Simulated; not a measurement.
# Ba2Ni2P2Cl2, LDA +U: a self-consistent calculation at fixed positions

Program: an electronic-structure code (development build), plane waves with its own PAW datasets. The cell is a known structure type with other elements put in, then strained and with its atoms displaced. It was generated, and needn't be a real material.

## Input

Lengths are in Å, energies in eV and positions fractional. Keys for the starting density, mixing and convergence are left out.

```yaml
crystal:
  lattice:
    - [4.408795, 0.003823, -0.023647]
    - [0.003823, 4.455882, -0.09524]
    - [-0.053808, -0.216712, 9.666034]
  atoms:
    - { symbol: Ba, position: [0.258947, 0.282687, 0.331601] }
    - { symbol: Ba, position: [0.760289, 0.747022, 0.669737] }
    - { symbol: Ni, position: [0.245226, 0.769488, 0.001674], spin: 2.0 }
    - { symbol: Ni, position: [0.741684, 0.248405, 0.991742], spin: 2.0 }
    - { symbol: P, position: [0.75366, 0.734873, 0.15413] }
    - { symbol: P, position: [0.254561, 0.245727, 0.854309] }
    - { symbol: Cl, position: [0.269054, 0.75694, 0.493845] }
    - { symbol: Cl, position: [0.746053, 0.283567, 0.497413] }
kpoints:
  mp_grid: { grid: [4, 4, 2], shift: [0.0, 0.5, 0.0] }
magnetization:
  spin_polarized: true
scf:
  occupations: { method: gaussian, width: 0.0142 }
hamiltonian:
  pseudopotentials: { kind: paw }
  xc: lda
  hubbard:
    projectors: atomic
    sites: [{ species: Ni, l: d, u: 7.24, j: 0.8 }]
    double_counting: amf
basis:
  ecutwfc: 420
```

## Result

- Free energy: -26654.7839 eV per cell, -3331.8480 eV per atom (its zero depends on the PAW datasets)
- Energy extrapolated to zero smearing: -26654.7839 eV per cell
- Valence electrons: 80
- k-points at the start of the run: 16
- Spin: collinear
- Total spin moment of the cell: about 0.0 μB

Electrons near each atom are the smooth valence density's integral over a sphere (radii in Å: Ba 1.40, Ni 1.38, P 1.39, Cl 1.28). The spheres may overlap, only waves up to 11 Å⁻¹ are summed, and the values aren't ionic charges. The spin moments are the program's own, from other spheres that don't overlap.

| Atom | Electrons | Spin moment, μB |
|---|---|---|
| Ba 1 | 7.51 | 0.00 |
| Ba 2 | 7.47 | 0.00 |
| Ni 3 | 16.90 | 0.00 |
| Ni 4 | 16.92 | 0.01 |
| P 5 | 4.32 | 0.00 |
| P 6 | 4.39 | 0.00 |
| Cl 7 | 6.41 | 0.00 |
| Cl 8 | 6.42 | 0.00 |

Long-wave Fourier components of the smooth valence density, as its integral over the cell times exp(-iG·r), in electrons:

| h k l | d, Å | Re | Im |
|---|---|---|---|
| 0 0 1 | 9.659 | 18.4 | 0.22 |
| 0 0 2 | 4.829 | 33.4 | 2.06 |
| 0 1 0 | 4.453 | -0.35 | 0.09 |
| 1 0 0 | 4.409 | -1.05 | 0.00 |
| 0 1 -1 | 4.113 | 6.62 | -1.52 |
| 1 0 -1 | 4.027 | 5.74 | -0.55 |
| 1 0 1 | 3.994 | -5.04 | 0.26 |
| 0 1 1 | 3.978 | 0.01 | 0.82 |
| 0 1 -2 | 3.347 | -11.2 | 0.17 |
| 1 0 -2 | 3.274 | -10.2 | 0.34 |
| 1 0 2 | 3.239 | 8.22 | -0.94 |
| 0 0 3 | 3.220 | 23.5 | 1.28 |
| 0 1 2 | 3.204 | 13.6 | -0.65 |
| 1 1 0 | 3.135 | 23.3 | -0.74 |

This state isn't known to be the ground state.
